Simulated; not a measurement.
# Lu4Ru4B7As, PBE: a self-consistent calculation at fixed positions

Program: an electronic-structure code (development build), plane waves with its own PAW datasets. The cell is a crystal's, with a point defect. It was generated, and needn't be a real material.

## Input

Lengths are in Å, energies in eV and positions fractional. Keys for the starting density, mixing and convergence are left out.

```yaml
crystal:
  lattice:
    - [5.896278, 0.106977, -0.025586]
    - [0.096296, 5.379471, 0.075348]
    - [-0.027679, 0.090551, 6.664251]
  atoms:
    - { symbol: Lu, position: [0.002105, 0.256483, 0.166469] }
    - { symbol: Lu, position: [0.496789, 0.744049, 0.667456] }
    - { symbol: Lu, position: [0.508887, 0.259501, 0.329069] }
    - { symbol: Lu, position: [0.993248, 0.760357, 0.845922] }
    - { symbol: Ru, position: [0.176519, 0.244035, 0.684132] }
    - { symbol: Ru, position: [0.329221, 0.747911, 0.181244] }
    - { symbol: Ru, position: [0.684458, 0.245621, 0.81054] }
    - { symbol: Ru, position: [0.82044, 0.742076, 0.307169] }
    - { symbol: B, position: [0.353532, 0.087226, 0.966245] }
    - { symbol: B, position: [0.141964, 0.922394, 0.467712] }
    - { symbol: B, position: [0.864572, 0.412073, 0.535491] }
    - { symbol: B, position: [0.643147, 0.582182, 0.044728] }
    - { symbol: B, position: [0.645574, 0.916687, 0.028717] }
    - { symbol: B, position: [0.862341, 0.083353, 0.544593] }
    - { symbol: As, position: [0.141899, 0.593736, 0.464096] }
    - { symbol: B, position: [0.358271, 0.416216, 0.966238] }
kpoints:
  mp_grid: { grid: [3, 4, 3], shift: [0.5, 0.5, 0.0] }
magnetization:
  spin_polarized: false
scf:
  occupations: { method: fermi_dirac }
  lower_state_search: "off"
hamiltonian:
  pseudopotentials: { kind: paw }
  xc: pbe
basis:
  ecutwfc: 420
```

## Result

- Free energy: -88398.8842 eV per cell, -5524.9303 eV per atom (its zero depends on the PAW datasets)
- Energy extrapolated to zero smearing: -88398.7610 eV per cell
- Valence electrons: 200
- k-points at the start of the run: 18
- Spin: not polarised

Electrons near each atom are the smooth valence density's integral over a sphere (radii in Å: Lu 1.40, Ru 1.40, B 1.15, As 1.40). The spheres may overlap, only waves up to 11 Å⁻¹ are summed, and the values aren't ionic charges.

| Atom | Electrons |
|---|---|
| Lu 1 | 23.01 |
| Lu 2 | 23.01 |
| Lu 3 | 23.01 |
| Lu 4 | 23.01 |
| Ru 5 | 15.43 |
| Ru 6 | 15.42 |
| Ru 7 | 15.26 |
| Ru 8 | 15.45 |
| B 9 | 2.99 |
| B 10 | 3.29 |
| B 11 | 3.18 |
| B 12 | 3.01 |
| B 13 | 3.01 |
| B 14 | 3.02 |
| As 15 | 15.56 |
| B 16 | 2.94 |

Long-wave Fourier components of the smooth valence density, as its integral over the cell times exp(-iG·r), in electrons:

| h k l | d, Å | Re | Im |
|---|---|---|---|
| 0 0 1 | 6.662 | -8.01 | -3.57 |
| 1 0 0 | 5.893 | 6.98 | -6.40 |
| 0 1 0 | 5.375 | -10.2 | 5.79 |
| 1 0 -1 | 4.434 | 18.1 | 9.00 |
| 1 0 1 | 4.394 | 15.8 | 6.87 |
| 0 1 1 | 4.242 | -11.7 | 2.49 |
| 0 1 -1 | 4.128 | 30.3 | -9.08 |
| 1 1 0 | 4.045 | 1.93 | 7.95 |
| 1 -1 0 | 3.902 | -7.16 | 3.54 |
| 1 1 1 | 3.480 | 11.5 | -5.40 |
| 1 1 -1 | 3.435 | 6.06 | -8.43 |
| 1 -1 -1 | 3.406 | 0.62 | -6.95 |
| 0 0 2 | 3.331 | -44.6 | 2.87 |
| 1 -1 1 | 3.329 | -1.56 | 0.13 |

This state isn't known to be the ground state.
